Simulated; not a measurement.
# Hf2Si4, PBE: a self-consistent calculation at fixed positions

Program: an electronic-structure code (development build), plane waves with its own PAW datasets. The cell is a known structure type with other elements put in, then strained and with its atoms displaced. It was generated, and needn't be a real material.

## Input

Lengths are in Å, energies in eV and positions fractional. Keys for the starting density, mixing and convergence are left out.

```yaml
crystal:
  lattice:
    - [3.580607, 0.061462, -0.03108]
    - [1.669455, -7.25668, -0.06079]
    - [0.03079, -0.022799, -3.692823]
  atoms:
    - { symbol: Hf, position: [0.075767, 0.785385, 0.761948] }
    - { symbol: Hf, position: [0.870941, 0.238841, 0.235162] }
    - { symbol: Si, position: [0.727911, 0.517514, 0.790966] }
    - { symbol: Si, position: [0.202748, 0.495136, 0.259086] }
    - { symbol: Si, position: [0.434654, 0.110165, 0.757295] }
    - { symbol: Si, position: [0.55959, 0.851129, 0.242676] }
kpoints:
  mp_grid: { grid: [5, 3, 5], shift: [0.5, 0.5, 0.0] }
magnetization:
  spin_polarized: false
scf:
  occupations: { method: fermi_dirac }
  lower_state_search: "off"
hamiltonian:
  pseudopotentials: { kind: paw }
  xc: pbe
basis:
  ecutwfc: 420
```

## Result

- Free energy: -33988.2593 eV per cell, -5664.7099 eV per atom (its zero depends on the PAW datasets)
- Energy extrapolated to zero smearing: -33988.2369 eV per cell
- Valence electrons: 68
- k-points at the start of the run: 38
- Spin: not polarised

Electrons near each atom are the smooth valence density's integral over a sphere (radii in Å: Hf 1.40, Si 1.40). The spheres may overlap, only waves up to 11 Å⁻¹ are summed, and the values aren't ionic charges.

| Atom | Electrons |
|---|---|
| Hf 1 | 24.38 |
| Hf 2 | 24.27 |
| Si 3 | 3.71 |
| Si 4 | 3.72 |
| Si 5 | 3.49 |
| Si 6 | 3.60 |

Long-wave Fourier components of the smooth valence density, as its integral over the cell times exp(-iG·r), in electrons:

| h k l | d, Å | Re | Im |
|---|---|---|---|
| 0 1 0 | 7.284 | 4.90 | 0.25 |
| 0 0 1 | 3.692 | 3.87 | 0.01 |
| 0 2 0 | 3.642 | -33.9 | 5.41 |
| 1 0 0 | 3.503 | 27.6 | 5.08 |
| 1 1 0 | 3.448 | 23.6 | 2.03 |
| 0 1 1 | 3.310 | -34.4 | 2.78 |
| 0 1 -1 | 3.276 | 34.6 | -3.39 |
| 1 -1 0 | 2.929 | -16.6 | -3.93 |
| 1 2 0 | 2.835 | -20.0 | -0.34 |
| 0 2 1 | 2.610 | -9.70 | 1.88 |
| 0 2 -1 | 2.576 | 4.95 | -1.28 |
| 1 0 1 | 2.559 | 19.4 | 3.56 |
| 1 1 1 | 2.545 | -19.0 | -2.02 |
| 1 0 -1 | 2.524 | -15.4 | -2.11 |

This state isn't known to be the ground state.
